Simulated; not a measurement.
# Pr3CdN, revPBE with spin-orbit coupling: a self-consistent calculation at fixed positions

Program: an electronic-structure code (development build), plane waves with its own PAW datasets. The cell is a known structure type with other elements put in, then strained and with its atoms displaced. It was generated, and needn't be a real material.

## Input

Lengths are in Å, energies in eV and positions fractional. Keys for the starting density, mixing and convergence are left out.

```yaml
crystal:
  lattice:
    - [4.929578, 0.018436, -0.026364]
    - [0.018436, 4.943962, -0.032056]
    - [-0.026364, -0.032056, 4.966305]
  atoms:
    - { symbol: Pr, position: [0.511893, 0.508842, 0.989878], spin: 2, spin_axis: [-0.00531, -0.00645, 0.99997] }
    - { symbol: Pr, position: [0.996271, 0.501978, 0.472295], spin: 2, spin_axis: [-0.00531, -0.00645, 0.99997] }
    - { symbol: Pr, position: [0.511063, 0.986991, 0.525542], spin: 2, spin_axis: [-0.00531, -0.00645, 0.99997] }
    - { symbol: Cd, position: [0.952675, 0.987003, 0.986316] }
    - { symbol: "N", position: [0.515068, 0.486707, 0.51836] }
kpoints:
  mp_grid: { grid: [4, 4, 4], shift: [0.0, 0.5, 0.0] }
magnetization:
  noncollinear: true
  spin_orbit: true
scf:
  occupations: { method: fermi_dirac, width: 0.022 }
hamiltonian:
  pseudopotentials: { kind: paw_fr }
  xc: revpbe
basis:
  ecutwfc: 420
```

## Result

- Free energy: -29495.6732 eV per cell, -5899.1346 eV per atom (its zero depends on the PAW datasets)
- Energy extrapolated to zero smearing: -29495.6606 eV per cell
- Valence electrons: 64
- k-points at the start of the run: 64
- Spin: spinor wavefunctions
- Total spin moment of the cell: about (-1.4, -2.8, 6.1) μB

Electrons near each atom are the smooth valence density's integral over a sphere (radii in Å: Pr 1.40, Cd 1.40, N 1.02). The spheres may overlap, only waves up to 11 Å⁻¹ are summed, and the values aren't ionic charges. The spin moments are the program's own, under a smooth weight round each atom that overlaps its neighbours', so an atom can show some of a neighbour's spin and they needn't add up to the total.

| Atom | Electrons | Spin moment (x, y, z), μB |
|---|---|---|
| Pr 1 | 10.56 | -0.48, -0.91, 1.58 |
| Pr 2 | 10.54 | -0.28, -0.74, 1.72 |
| Pr 3 | 10.55 | -0.43, -0.68, 1.70 |
| Cd 4 | 18.81 | 0.00, -0.01, 0.01 |
| N 5 | 4.86 | 0.01, 0.01, -0.03 |

Long-wave Fourier components of the smooth valence density, as its integral over the cell times exp(-iG·r), in electrons:

| h k l | d, Å | Re | Im |
|---|---|---|---|
| 0 0 1 | 4.966 | 3.67 | 2.47 |
| 0 1 0 | 4.944 | 3.40 | 2.42 |
| 1 0 0 | 4.929 | 2.79 | 7.02 |
| 0 1 -1 | 3.526 | 11.9 | -1.38 |
| 1 0 -1 | 3.517 | 11.7 | 5.78 |
| 1 1 0 | 3.503 | 10.7 | 4.38 |
| 0 1 1 | 3.481 | 11.5 | 3.88 |
| 1 0 1 | 3.480 | 10.6 | 1.91 |
| 1 -1 0 | 3.478 | 11.5 | 3.11 |
| 1 1 -1 | 2.885 | 24.8 | 2.46 |
| 1 -1 1 | 2.851 | 24.4 | 4.54 |
| 1 -1 -1 | 2.846 | 25.0 | 0.78 |
| 1 1 1 | 2.841 | 23.6 | 6.07 |
| 0 0 2 | 2.483 | 26.1 | 1.92 |

This state isn't known to be the ground state. An open f shell has many self-consistent states, and a run often ends in a higher one.
